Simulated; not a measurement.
# Sr2Tl8Rh12, r2SCAN: a self-consistent calculation at fixed positions

Program: an electronic-structure code (development build), plane waves with its own PAW datasets. The cell is a slab in vacuum. It was generated, and needn't be a real material.

## Input

Lengths are in Å, energies in eV and positions fractional. Keys for the starting density, mixing and convergence are left out.

```yaml
crystal:
  lattice:
    - [8.331162, 0.0, 0.0]
    - [-3.298232, 7.022567, 0.0]
    - [0.0, 0.0, 23.42380058]
  atoms:
    - { symbol: Sr, position: [0.167358, 0.089769, 0.41299225] }
    - { symbol: Sr, position: [0.449652, 0.230887, 0.56091007] }
    - { symbol: Tl, position: [0.843492, 0.210418, 0.38198994] }
    - { symbol: Tl, position: [0.150553, 0.354537, 0.51855127] }
    - { symbol: Tl, position: [0.53619, 0.257502, 0.43715212] }
    - { symbol: Tl, position: [0.850623, 0.412532, 0.58601836] }
    - { symbol: Tl, position: [0.84882, 0.640743, 0.36287877] }
    - { symbol: Tl, position: [0.151886, 0.800844, 0.51994625] }
    - { symbol: Rh, position: [0.793522, 0.611915, 0.49297252] }
    - { symbol: Rh, position: [0.120339, 0.740552, 0.6247651] }
    - { symbol: Rh, position: [0.124512, 0.562902, 0.43130999] }
    - { symbol: Rh, position: [0.360253, 0.659938, 0.58157054] }
    - { symbol: Rh, position: [0.813334, 0.212635, 0.49679079] }
    - { symbol: Rh, position: [0.112965, 0.370989, 0.63712123] }
    - { symbol: Tl, position: [0.361493, 0.703858, 0.37504235] }
    - { symbol: Tl, position: [0.701802, 0.86127, 0.51737478] }
    - { symbol: Rh, position: [0.439374, 0.909536, 0.46233893] }
    - { symbol: Rh, position: [0.729137, 0.053146, 0.60819466] }
    - { symbol: Rh, position: [0.715582, 0.870368, 0.4030799] }
    - { symbol: Rh, position: [0.003097, 0.984226, 0.55683028] }
    - { symbol: Rh, position: [0.409593, 0.521146, 0.46560549] }
    - { symbol: Rh, position: [0.713861, 0.658083, 0.60718479] }
kpoints:
  mp_grid: { grid: [3, 3, 1], shift: [0.5, 0.5, 0.0] }
magnetization:
  spin_polarized: false
scf:
  occupations: { method: fermi_dirac }
  lower_state_search: "off"
hamiltonian:
  pseudopotentials: { kind: paw }
  xc: r2scan
efield:
  axis: 3
  dipole_correction: true
  amplitude: 0.045
basis:
  ecutwfc: 500
```

## Result

- Free energy: -175745.8729 eV per cell, -7988.4488 eV per atom (its zero depends on the PAW datasets)
- Energy extrapolated to zero smearing: -175745.4836 eV per cell
- Valence electrons: 328
- k-points at the start of the run: 5
- Spin: not polarised

Electrons near each atom are the smooth valence density's integral over a sphere (radii in Å: Sr 1.40, Tl 1.40, Rh 1.40). The spheres may overlap, only waves up to 11 Å⁻¹ are summed, and the values aren't ionic charges.

| Atom | Electrons |
|---|---|
| Sr 1 | 8.06 |
| Sr 2 | 8.07 |
| Tl 3 | 11.46 |
| Tl 4 | 11.77 |
| Tl 5 | 11.56 |
| Tl 6 | 11.65 |
| Tl 7 | 11.27 |
| Tl 8 | 11.76 |
| Rh 9 | 16.23 |
| Rh 10 | 16.14 |
| Rh 11 | 16.51 |
| Rh 12 | 16.08 |
| Rh 13 | 16.42 |
| Rh 14 | 16.01 |
| Tl 15 | 11.72 |
| Tl 16 | 11.90 |
| Rh 17 | 16.47 |
| Rh 18 | 16.13 |
| Rh 19 | 16.32 |
| Rh 20 | 16.38 |
| Rh 21 | 16.43 |
| Rh 22 | 16.06 |

Long-wave Fourier components of the smooth valence density, as its integral over the cell times exp(-iG·r), in electrons:

| h k l | d, Å | Re | Im |
|---|---|---|---|
| 0 0 1 | 23.424 | -281 | 11.9 |
| 0 0 2 | 11.712 | 165 | -17.2 |
| 0 0 3 | 7.808 | -40.6 | 12.6 |
| 1 0 0 | 7.541 | 21.1 | 21.6 |
| 1 0 1 | 7.178 | -7.37 | -0.97 |
| 1 0 -1 | 7.178 | -19.2 | -35.1 |
| 0 1 0 | 7.023 | -18.5 | 38.8 |
| 1 -1 0 | 6.772 | -20.7 | 43.8 |
| 0 1 1 | 6.727 | 15.7 | -35.7 |
| 0 1 -1 | 6.727 | 10.9 | -26.5 |
| 1 -1 1 | 6.505 | 13.8 | -34.8 |
| 1 -1 -1 | 6.505 | 17.9 | -36.7 |
| 1 0 2 | 6.340 | -8.14 | -17.6 |
| 1 0 -2 | 6.340 | -0.07 | 35.8 |

This state isn't known to be the ground state.
